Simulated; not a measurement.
# O9Ge3BaNi, PBE: a self-consistent calculation at fixed positions

Program: an electronic-structure code (development build), plane waves with its own PAW datasets. The cell is a known structure type with other elements put in, then strained and with its atoms displaced. It was generated, and needn't be a real material.

## Input

Lengths are in Å, energies in eV and positions fractional. Keys for the starting density, mixing and convergence are left out.

```yaml
crystal:
  lattice:
    - [5.109765, 3.010601, 2.424208]
    - [-5.054231, 2.959202, 2.368071]
    - [-0.016745, -5.849036, 2.244779]
  atoms:
    - { symbol: O, position: [0.663739, 0.907691, 0.954433] }
    - { symbol: O, position: [0.947405, 0.626802, 0.903721] }
    - { symbol: O, position: [0.904448, 0.950259, 0.645403] }
    - { symbol: Ge, position: [0.465079, 0.03196, 0.889966] }
    - { symbol: Ge, position: [0.904742, 0.489722, 0.041935] }
    - { symbol: Ge, position: [0.032085, 0.893414, 0.49037] }
    - { symbol: O, position: [0.263954, 0.862795, 0.612908] }
    - { symbol: O, position: [0.605747, 0.288717, 0.883381] }
    - { symbol: O, position: [0.864216, 0.616888, 0.267688] }
    - { symbol: Ba, position: [0.500917, 0.510416, 0.513141] }
    - { symbol: O, position: [0.370953, 0.106703, 0.076949] }
    - { symbol: O, position: [0.071884, 0.355094, 0.10428] }
    - { symbol: O, position: [0.112135, 0.068755, 0.372725] }
    - { symbol: Ni, position: [0.01145, 0.997017, 0.021475] }
kpoints:
  mp_grid: { grid: [3, 3, 4], shift: [0.0, 0.0, 0.0] }
magnetization:
  spin_polarized: false
scf:
  occupations: { method: fermi_dirac }
  lower_state_search: "off"
hamiltonian:
  pseudopotentials: { kind: paw }
  xc: pbe
basis:
  ecutwfc: 420
```

## Result

- Free energy: -29768.2241 eV per cell, -2126.3017 eV per atom (its zero depends on the PAW datasets)
- Energy extrapolated to zero smearing: -29768.1907 eV per cell
- Valence electrons: 124
- k-points at the start of the run: 19
- Spin: not polarised

Electrons near each atom are the smooth valence density's integral over a sphere (radii in Å: O 0.95, Ge 1.40, Ba 1.40, Ni 1.38). The spheres may overlap, only waves up to 11 Å⁻¹ are summed, and the values aren't ionic charges.

| Atom | Electrons |
|---|---|
| O 1 | 5.74 |
| O 2 | 6.09 |
| O 3 | 5.99 |
| Ge 4 | 17.42 |
| Ge 5 | 18.26 |
| Ge 6 | 18.30 |
| O 7 | 6.22 |
| O 8 | 5.99 |
| O 9 | 6.19 |
| Ba 10 | 7.31 |
| O 11 | 5.98 |
| O 12 | 5.86 |
| O 13 | 5.89 |
| Ni 14 | 17.57 |

Long-wave Fourier components of the smooth valence density, as its integral over the cell times exp(-iG·r), in electrons:

| h k l | d, Å | Re | Im |
|---|---|---|---|
| 1 0 0 | 5.578 | 30.5 | 2.45 |
| 0 1 0 | 5.508 | 28.8 | 6.09 |
| 0 0 1 | 5.412 | 29.3 | 3.17 |
| 1 0 -1 | 5.116 | 6.55 | 31.5 |
| 1 -1 0 | 5.082 | 9.16 | -34.1 |
| 0 1 -1 | 5.072 | 6.97 | -29.7 |
| 1 1 -1 | 3.798 | -22.9 | -9.72 |
| 1 -1 1 | 3.709 | -20.4 | -12.0 |
| 1 -1 -1 | 3.700 | -21.1 | 7.80 |
| 1 1 0 | 3.306 | -1.51 | -2.96 |
| 1 0 1 | 3.256 | 0.36 | -4.58 |
| 0 1 1 | 3.239 | -2.44 | -3.97 |
| 2 0 -1 | 3.063 | 17.5 | 7.66 |
| 2 -1 0 | 3.032 | 22.0 | -9.55 |

This state isn't known to be the ground state.
